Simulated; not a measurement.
# SrGe2Au2, r2SCAN: a self-consistent calculation at fixed positions

Program: an electronic-structure code (development build), plane waves with its own PAW datasets. The cell is strained, with displaced atoms. It was generated, and needn't be a real material.

## Input

Lengths are in Å, energies in eV and positions fractional. Keys for the starting density, mixing and convergence are left out.

```yaml
crystal:
  lattice:
    - [-0.001422, 4.389, 0.004686]
    - [4.388775, -0.001422, 0.003765]
    - [2.189356, 2.188412, -5.028594]
  atoms:
    - { symbol: Sr, position: [0.993112, 0.012202, 0.001113] }
    - { symbol: Ge, position: [0.356043, 0.3782, 0.257129] }
    - { symbol: Ge, position: [0.615492, 0.611053, 0.749087] }
    - { symbol: Au, position: [0.731248, 0.231034, 0.527024] }
    - { symbol: Au, position: [0.229553, 0.744564, 0.509438] }
kpoints:
  mp_grid: { grid: [5, 5, 4], shift: [0.0, 0.0, 0.0] }
magnetization:
  spin_polarized: false
scf:
  occupations: { method: methfessel_paxton, width: 0.0377 }
  lower_state_search: "off"
hamiltonian:
  pseudopotentials: { kind: paw }
  xc: r2scan
basis:
  ecutwfc: 500
```

## Result

- Free energy: -38489.9242 eV per cell, -7697.9848 eV per atom (its zero depends on the PAW datasets)
- Energy extrapolated to zero smearing: -38489.9243 eV per cell
- Valence electrons: 76
- k-points at the start of the run: 51
- Spin: not polarised

Electrons near each atom are the smooth valence density's integral over a sphere (radii in Å: Sr 1.40, Ge 1.40, Au 1.40). The spheres may overlap, only waves up to 11 Å⁻¹ are summed, and the values aren't ionic charges.

| Atom | Electrons |
|---|---|
| Sr 1 | 8.12 |
| Ge 2 | 13.20 |
| Ge 3 | 13.35 |
| Au 4 | 18.14 |
| Au 5 | 18.13 |

Long-wave Fourier components of the smooth valence density, as the integral over the cell of the density times exp(-iG·r), in electrons:

| h k l | d, Å | Re | Im |
|---|---|---|---|
| 0 0 1 | 5.033 | -24.8 | 3.58 |
| 1 0 0 | 4.026 | -8.94 | -1.09 |
| 0 1 0 | 4.026 | -9.22 | -0.95 |
| 0 1 1 | 4.021 | -7.96 | -0.73 |
| 1 0 1 | 4.020 | -11.4 | -0.89 |
| 1 -1 0 | 3.104 | 0.24 | 0.54 |
| 1 1 1 | 3.102 | 0.30 | -0.21 |
| 1 0 -1 | 2.668 | 18.3 | 1.90 |
| 0 1 -1 | 2.668 | 14.2 | -0.01 |
| 0 1 2 | 2.663 | 16.4 | -0.21 |
| 1 0 2 | 2.663 | 19.3 | 0.51 |
| 1 1 0 | 2.644 | 24.6 | 4.04 |
| 1 -1 -1 | 2.643 | 22.4 | 3.67 |
| 1 -1 1 | 2.642 | 25.4 | -0.93 |

This state isn't known to be the ground state.
